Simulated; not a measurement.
# Cl13Br4Sb2I6, PBE: a self-consistent calculation at fixed positions

Program: an electronic-structure code (development build), plane waves with its own PAW datasets. The cell is a crystal's, with a point defect. It was generated, and needn't be a real material.

## Input

Lengths are in Å, energies in eV and positions fractional. Keys for the starting density, mixing and convergence are left out.

```yaml
crystal:
  lattice:
    - [14.254528, -0.005475, -0.121512]
    - [1.109793, 7.167554, -0.015975]
    - [0.879857, 0.122167, 7.730341]
  atoms:
    - { symbol: Cl, position: [0.350594, 0.693525, 0.446279] }
    - { symbol: Cl, position: [0.871711, 0.644072, 0.455249] }
    - { symbol: Cl, position: [0.15133, 0.295859, 0.547844] }
    - { symbol: Cl, position: [0.636439, 0.296657, 0.57037] }
    - { symbol: Cl, position: [0.418257, 0.264366, 0.508578] }
    - { symbol: Cl, position: [0.932853, 0.217493, 0.507472] }
    - { symbol: Cl, position: [0.076098, 0.758397, 0.525639] }
    - { symbol: Cl, position: [0.58474, 0.784938, 0.51293] }
    - { symbol: Br, position: [0.240799, 0.23904, 0.911362] }
    - { symbol: Br, position: [0.757292, 0.244016, 0.945854] }
    - { symbol: Br, position: [0.256227, 0.779732, 0.087347] }
    - { symbol: Br, position: [0.740479, 0.779807, 0.096218] }
    - { symbol: Sb, position: [0.999001, 0.487603, 0.455694] }
    - { symbol: Sb, position: [0.501005, 0.479157, 0.490879] }
    - { symbol: I, position: [0.321119, 0.227747, 0.165733] }
    - { symbol: I, position: [0.84209, 0.203974, 0.163765] }
    - { symbol: I, position: [0.164869, 0.797898, 0.834687] }
    - { symbol: I, position: [0.679794, 0.765036, 0.823294] }
    - { symbol: I, position: [0.994881, 0.001965, 0.001849] }
    - { symbol: I, position: [0.492214, 0.002412, 0.993993] }
    - { symbol: Cl, position: [0.045152, 0.49812, 0.194719] }
    - { symbol: Cl, position: [0.551606, 0.460272, 0.211898] }
    - { symbol: Cl, position: [0.460886, 0.525843, 0.777935] }
    - { symbol: Cl, position: [0.938869, 0.541886, 0.802159] }
    - { symbol: Cl, position: [0.391831, 0.962816, 0.673932] }
kpoints:
  mp_grid: { grid: [2, 3, 3], shift: [0.5, 0.0, 0.5] }
magnetization:
  spin_polarized: false
scf:
  occupations: { method: fermi_dirac }
  lower_state_search: "off"
hamiltonian:
  pseudopotentials: { kind: paw }
  xc: pbe
total_charge: -2
basis:
  ecutwfc: 420
```

## Result

- Free energy: -83204.0703 eV per cell, -3328.1628 eV per atom (its zero depends on the PAW datasets)
- Energy extrapolated to zero smearing: -83203.9266 eV per cell
- Valence electrons: 253
- k-points at the start of the run: 9
- Spin: not polarised

Electrons near each atom are the smooth valence density's integral over a sphere (radii in Å: Cl 1.28, Br 1.40, Sb 1.40, I 1.40). The spheres may overlap, only waves up to 11 Å⁻¹ are summed, and the values aren't ionic charges.

| Atom | Electrons |
|---|---|
| Cl 1 | 6.21 |
| Cl 2 | 6.58 |
| Cl 3 | 6.18 |
| Cl 4 | 6.30 |
| Cl 5 | 6.47 |
| Cl 6 | 6.29 |
| Cl 7 | 6.23 |
| Cl 8 | 6.16 |
| Br 9 | 6.12 |
| Br 10 | 6.36 |
| Br 11 | 6.08 |
| Br 12 | 6.16 |
| Sb 13 | 13.94 |
| Sb 14 | 13.70 |
| I 15 | 15.08 |
| I 16 | 15.35 |
| I 17 | 15.05 |
| I 18 | 15.07 |
| I 19 | 15.12 |
| I 20 | 15.03 |
| Cl 21 | 6.45 |
| Cl 22 | 6.33 |
| Cl 23 | 6.32 |
| Cl 24 | 6.20 |
| Cl 25 | 6.19 |

Long-wave Fourier components of the smooth valence density, as its integral over the cell times exp(-iG·r), in electrons:

| h k l | d, Å | Re | Im |
|---|---|---|---|
| 1 0 0 | 14.016 | -1.65 | -4.89 |
| 0 0 1 | 7.738 | 11.0 | 4.10 |
| 0 1 0 | 7.167 | -6.05 | -1.80 |
| 1 0 1 | 7.084 | 7.25 | -5.80 |
| 2 0 0 | 7.008 | 31.0 | 8.56 |
| 1 1 0 | 6.810 | -3.82 | -5.62 |
| 1 0 -1 | 6.501 | 3.47 | 10.7 |
| 1 -1 0 | 6.025 | -0.74 | -5.87 |
| 2 0 1 | 5.477 | -1.54 | -1.08 |
| 2 1 0 | 5.436 | 22.2 | 1.87 |
| 0 1 1 | 5.298 | 20.7 | 9.50 |
| 1 1 1 | 5.280 | 7.83 | -2.10 |
| 0 1 -1 | 5.219 | 92.7 | -7.42 |
| 1 1 -1 | 4.959 | -3.30 | 1.27 |

This state isn't known to be the ground state.
